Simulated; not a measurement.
# Y2O2Cl2, PBE: a self-consistent calculation at fixed positions

Program: an electronic-structure code (development build), plane waves with its own PAW datasets. The cell is a slab in vacuum. It was generated, and needn't be a real material.

## Input

Lengths are in Å, energies in eV and positions fractional. Keys for the starting density, mixing and convergence are left out.

```yaml
crystal:
  lattice:
    - [3.952787, 0.0, 0.0]
    - [-0.043387, -3.958348, 0.0]
    - [0.0, 0.0, 13.813076]
  atoms:
    - { symbol: "Y", position: [0.490515, 0.983469, 0.130651] }
    - { symbol: "Y", position: [0.979607, 0.508121, 0.440306] }
    - { symbol: O, position: [0.98591, 0.998946, 0.04459] }
    - { symbol: O, position: [0.509354, 0.516418, 0.050281] }
    - { symbol: Cl, position: [0.515165, 0.004468, 0.354221] }
    - { symbol: Cl, position: [0.002044, 0.488267, 0.22236] }
kpoints:
  mp_grid: { grid: [5, 5, 1], shift: [0.0, 0.0, 0.0] }
magnetization:
  spin_polarized: false
scf:
  occupations: { method: fermi_dirac }
  lower_state_search: "off"
hamiltonian:
  pseudopotentials: { kind: paw }
  xc: pbe
basis:
  ecutwfc: 420
```

## Result

- Free energy: -10993.8603 eV per cell, -1832.3101 eV per atom (its zero depends on the PAW datasets)
- Energy extrapolated to zero smearing: -10993.7451 eV per cell
- Valence electrons: 48
- k-points at the start of the run: 13
- Spin: not polarised

Electrons near each atom are the smooth valence density's integral over a sphere (radii in Å: Y 1.40, O 0.95, Cl 1.28). The spheres may overlap, only waves up to 11 Å⁻¹ are summed, and the values aren't ionic charges.

| Atom | Electrons |
|---|---|
| Y 1 | 8.93 |
| Y 2 | 8.66 |
| O 3 | 5.38 |
| O 4 | 5.41 |
| Cl 5 | 6.21 |
| Cl 6 | 6.22 |

Long-wave Fourier components of the smooth valence density, as the integral over the cell of the density times exp(-iG·r), in electrons:

| h k l | d, Å | Re | Im |
|---|---|---|---|
| 0 0 1 | 13.813 | 6.04 | -26.9 |
| 0 0 2 | 6.907 | 8.18 | -5.35 |
| 0 0 3 | 4.604 | -0.13 | -17.3 |
| 0 1 0 | 3.958 | 0.10 | 1.12 |
| 1 0 0 | 3.953 | -0.16 | 1.60 |
| 0 1 1 | 3.805 | 7.26 | -0.57 |
| 0 1 -1 | 3.805 | 6.55 | 2.00 |
| 1 0 1 | 3.800 | -6.25 | 1.04 |
| 1 0 -1 | 3.800 | -7.31 | -2.25 |
| 0 0 4 | 3.453 | -2.52 | -1.29 |
| 0 1 2 | 3.434 | -0.89 | -3.52 |
| 0 1 -2 | 3.434 | -2.37 | 5.37 |
| 1 0 2 | 3.430 | 1.05 | 6.14 |
| 1 0 -2 | 3.430 | 2.86 | -3.90 |

This state isn't known to be the ground state.
